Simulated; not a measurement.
# K2Sb2Al2O7, r2SCAN: a self-consistent calculation at fixed positions

Program: an electronic-structure code (development build), plane waves with its own PAW datasets. The cell is strained, with displaced atoms. It was generated, and needn't be a real material.

## Input

Lengths are in Å, energies in eV and positions fractional. Keys for the starting density, mixing and convergence are left out.

```yaml
crystal:
  lattice:
    - [5.533605, -0.008272, 0.048968]
    - [-2.773966, 4.903078, -0.112545]
    - [0.069942, -0.145237, 8.055058]
  atoms:
    - { symbol: K, position: [0.3401, 0.646971, 0.58207] }
    - { symbol: K, position: [0.654235, 0.319432, 0.401777] }
    - { symbol: Sb, position: [0.345757, 0.676306, 0.158948] }
    - { symbol: Sb, position: [0.664519, 0.337691, 0.849174] }
    - { symbol: Al, position: [0.999517, 0.985485, 0.223457] }
    - { symbol: Al, position: [0.985366, 0.961301, 0.789953] }
    - { symbol: O, position: [0.182472, 0.846971, 0.273216] }
    - { symbol: O, position: [0.17376, 0.346024, 0.289133] }
    - { symbol: O, position: [0.680121, 0.827636, 0.283681] }
    - { symbol: O, position: [0.831586, 0.143893, 0.697796] }
    - { symbol: O, position: [0.341457, 0.168048, 0.714004] }
    - { symbol: O, position: [0.831998, 0.665026, 0.712512] }
    - { symbol: O, position: [0.006879, 0.01226, 0.996056] }
kpoints:
  mp_grid: { grid: [4, 4, 3], shift: [0.0, 0.0, 0.0] }
magnetization:
  spin_polarized: false
scf:
  occupations: { method: fermi_dirac }
  lower_state_search: "off"
hamiltonian:
  pseudopotentials: { kind: paw }
  xc: r2scan
basis:
  ecutwfc: 500
```

## Result

- Free energy: -21154.2804 eV per cell, -1627.2523 eV per atom (its zero depends on the PAW datasets)
- Energy extrapolated to zero smearing: -21154.2804 eV per cell
- Valence electrons: 96
- k-points at the start of the run: 26
- Spin: not polarised

Electrons near each atom are the smooth valence density's integral over a sphere (radii in Å: K 1.40, Sb 1.40, Al 1.40, O 0.95). The spheres may overlap, only waves up to 11 Å⁻¹ are summed, and the values aren't ionic charges.

| Atom | Electrons |
|---|---|
| K 1 | 7.84 |
| K 2 | 7.84 |
| Sb 3 | 13.81 |
| Sb 4 | 13.41 |
| Al 5 | 5.12 |
| Al 6 | 5.26 |
| O 7 | 5.98 |
| O 8 | 5.81 |
| O 9 | 5.94 |
| O 10 | 5.73 |
| O 11 | 5.82 |
| O 12 | 5.92 |
| O 13 | 5.84 |

Long-wave Fourier components of the smooth valence density, as the integral over the cell of the density times exp(-iG·r), in electrons:

| h k l | d, Å | Re | Im |
|---|---|---|---|
| 0 0 1 | 8.050 | 0.46 | -1.13 |
| 0 1 0 | 4.896 | -4.02 | 0.17 |
| 1 -1 0 | 4.822 | -2.17 | 0.33 |
| 1 0 0 | 4.812 | -6.71 | 0.23 |
| 0 1 -1 | 4.252 | -14.2 | 0.85 |
| 1 -1 1 | 4.198 | 21.6 | -0.52 |
| 1 0 -1 | 4.135 | 22.5 | -1.01 |
| 1 0 1 | 4.126 | -14.6 | 1.08 |
| 0 1 1 | 4.118 | 22.3 | 0.40 |
| 1 -1 -1 | 4.078 | -14.9 | -3.25 |
| 0 0 2 | 4.025 | -26.7 | -0.46 |
| 0 1 -2 | 3.166 | -19.9 | -0.75 |
| 1 -1 2 | 3.141 | 20.2 | 1.33 |
| 1 0 -2 | 3.091 | 19.2 | 0.39 |

This state isn't known to be the ground state.
